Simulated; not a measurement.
# K2Fe4S6, r2SCAN: a self-consistent calculation at fixed positions

Program: an electronic-structure code (development build), plane waves with its own PAW datasets. The cell is a slab in vacuum. It was generated, and needn't be a real material.

## Input

Lengths are in Å, energies in eV and positions fractional. Keys for the starting density, mixing and convergence are left out.

```yaml
crystal:
  lattice:
    - [7.101336, 0.0, 0.0]
    - [1.577639, 8.781121, 0.0]
    - [0.0, 0.0, 11.58675]
  atoms:
    - { symbol: K, position: [0.276299, 0.567869, 0.23427] }
    - { symbol: K, position: [0.662144, 0.000527, 0.300654] }
    - { symbol: Fe, position: [0.878507, 0.199933, 0.028823] }
    - { symbol: Fe, position: [0.116648, 0.204918, 0.314346] }
    - { symbol: Fe, position: [0.169369, 0.983409, 0.159021] }
    - { symbol: Fe, position: [0.835131, 0.405442, 0.20926] }
    - { symbol: S, position: [0.860703, 0.955936, 0.05073] }
    - { symbol: S, position: [0.116144, 0.25222, 0.145087] }
    - { symbol: S, position: [0.823288, 0.621709, 0.252148] }
    - { symbol: S, position: [0.140204, 0.904096, 0.356747] }
    - { symbol: S, position: [0.54237, 0.265785, 0.12021] }
    - { symbol: S, position: [0.412644, 0.907782, 0.069677] }
kpoints:
  mp_grid: { grid: [3, 2, 1], shift: [0.0, 0.5, 0.0] }
magnetization:
  spin_polarized: false
scf:
  occupations: { method: cold, width: 0.0106 }
  lower_state_search: "off"
hamiltonian:
  pseudopotentials: { kind: paw }
  xc: r2scan
basis:
  ecutwfc: 500
```

## Result

- Free energy: -26456.9637 eV per cell, -2204.7470 eV per atom (its zero depends on the PAW datasets)
- Energy extrapolated to zero smearing: -26456.9637 eV per cell
- Valence electrons: 118
- k-points at the start of the run: 3
- Spin: not polarised

Electrons near each atom are the smooth valence density's integral over a sphere (radii in Å: K 1.40, Fe 1.40, S 1.32). The spheres may overlap, only waves up to 11 Å⁻¹ are summed, and the values aren't ionic charges.

| Atom | Electrons |
|---|---|
| K 1 | 7.80 |
| K 2 | 7.81 |
| Fe 3 | 15.44 |
| Fe 4 | 15.56 |
| Fe 5 | 15.77 |
| Fe 6 | 15.73 |
| S 7 | 5.14 |
| S 8 | 5.66 |
| S 9 | 5.38 |
| S 10 | 5.11 |
| S 11 | 5.04 |
| S 12 | 5.25 |

Long-wave Fourier components of the smooth valence density, as its integral over the cell times exp(-iG·r), in electrons:

| h k l | d, Å | Re | Im |
|---|---|---|---|
| 0 0 1 | 11.587 | 34.5 | -84.6 |
| 0 1 0 | 8.781 | 22.1 | -32.0 |
| 0 1 1 | 6.998 | -9.05 | -22.3 |
| 0 1 -1 | 6.998 | 29.7 | -6.12 |
| 1 0 0 | 6.989 | 34.5 | -0.99 |
| 1 1 0 | 6.011 | 14.5 | -35.7 |
| 1 0 1 | 5.985 | 1.61 | -13.7 |
| 1 0 -1 | 5.985 | 15.6 | 33.2 |
| 0 0 2 | 5.793 | -28.3 | -23.2 |
| 1 1 1 | 5.336 | -10.3 | -12.6 |
| 1 1 -1 | 5.336 | 44.7 | -8.10 |
| 1 -1 0 | 5.051 | -3.65 | 6.07 |
| 0 1 2 | 4.836 | 8.47 | -1.44 |
| 0 1 -2 | 4.836 | 20.0 | 1.86 |

This state isn't known to be the ground state.
